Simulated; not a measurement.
# Ca4H8, PBE: a self-consistent calculation at fixed positions

Program: an electronic-structure code (development build), plane waves with its own PAW datasets. The cell is strained, with displaced atoms. It was generated, and needn't be a real material.

## Input

Lengths are in Å, energies in eV and positions fractional. Keys for the starting density, mixing and convergence are left out.

```yaml
crystal:
  lattice:
    - [6.046336, 0.070027, -0.002209]
    - [0.042028, 3.610405, 0.003865]
    - [-0.002508, 0.007311, 6.977532]
  atoms:
    - { symbol: Ca, position: [0.229141, 0.214027, 0.904173] }
    - { symbol: Ca, position: [0.226434, 0.755628, 0.373385] }
    - { symbol: Ca, position: [0.72088, 0.2063, 0.617052] }
    - { symbol: Ca, position: [0.730401, 0.753516, 0.129105] }
    - { symbol: H, position: [0.612109, 0.208416, 0.945643] }
    - { symbol: H, position: [0.934333, 0.767752, 0.442103] }
    - { symbol: H, position: [0.124004, 0.241362, 0.551942] }
    - { symbol: H, position: [0.352146, 0.668853, 0.058543] }
    - { symbol: H, position: [0.969498, 0.279413, 0.151868] }
    - { symbol: H, position: [0.536465, 0.752572, 0.667236] }
    - { symbol: H, position: [0.482925, 0.232042, 0.327968] }
    - { symbol: H, position: [0.024612, 0.759344, 0.834748] }
kpoints:
  mp_grid: { grid: [3, 5, 3], shift: [0.5, 0.0, 0.0] }
magnetization:
  spin_polarized: false
scf:
  occupations: { method: cold, width: 0.0132 }
  lower_state_search: "off"
hamiltonian:
  pseudopotentials: { kind: paw }
  xc: pbe
basis:
  ecutwfc: 420
```

## Result

- Free energy: -7399.5979 eV per cell, -616.6332 eV per atom (its zero depends on the PAW datasets)
- Energy extrapolated to zero smearing: -7399.5979 eV per cell
- Valence electrons: 48
- k-points at the start of the run: 23
- Spin: not polarised

Electrons near each atom are the smooth valence density's integral over a sphere (radii in Å: Ca 1.40, H 0.66). The spheres may overlap, only waves up to 11 Å⁻¹ are summed, and the values aren't ionic charges.

| Atom | Electrons |
|---|---|
| Ca 1 | 8.48 |
| Ca 2 | 8.56 |
| Ca 3 | 8.44 |
| Ca 4 | 8.43 |
| H 5 | 0.66 |
| H 6 | 0.69 |
| H 7 | 0.65 |
| H 8 | 0.68 |
| H 9 | 0.65 |
| H 10 | 0.66 |
| H 11 | 0.63 |
| H 12 | 0.64 |

Long-wave Fourier components of the smooth valence density, as the integral over the cell of the density times exp(-iG·r), in electrons:

| h k l | d, Å | Re | Im |
|---|---|---|---|
| 0 0 1 | 6.978 | 0.72 | -1.76 |
| 1 0 0 | 6.045 | 0.08 | -0.37 |
| 1 0 -1 | 4.571 | 0.35 | -0.60 |
| 1 0 1 | 4.567 | -1.19 | -1.67 |
| 0 1 0 | 3.610 | 3.53 | 0.41 |
| 0 0 2 | 3.489 | 3.66 | -0.41 |
| 0 1 1 | 3.209 | 13.3 | 1.13 |
| 0 1 -1 | 3.203 | -14.4 | -2.67 |
| 1 1 0 | 3.131 | -0.06 | 1.42 |
| 1 -1 0 | 3.068 | -0.19 | -0.15 |
| 1 0 -2 | 3.023 | -20.6 | -5.32 |
| 2 0 0 | 3.023 | -18.2 | -6.88 |
| 1 0 2 | 3.021 | 21.7 | 1.39 |
| 1 1 1 | 2.858 | -13.4 | -3.44 |

This state isn't known to be the ground state.
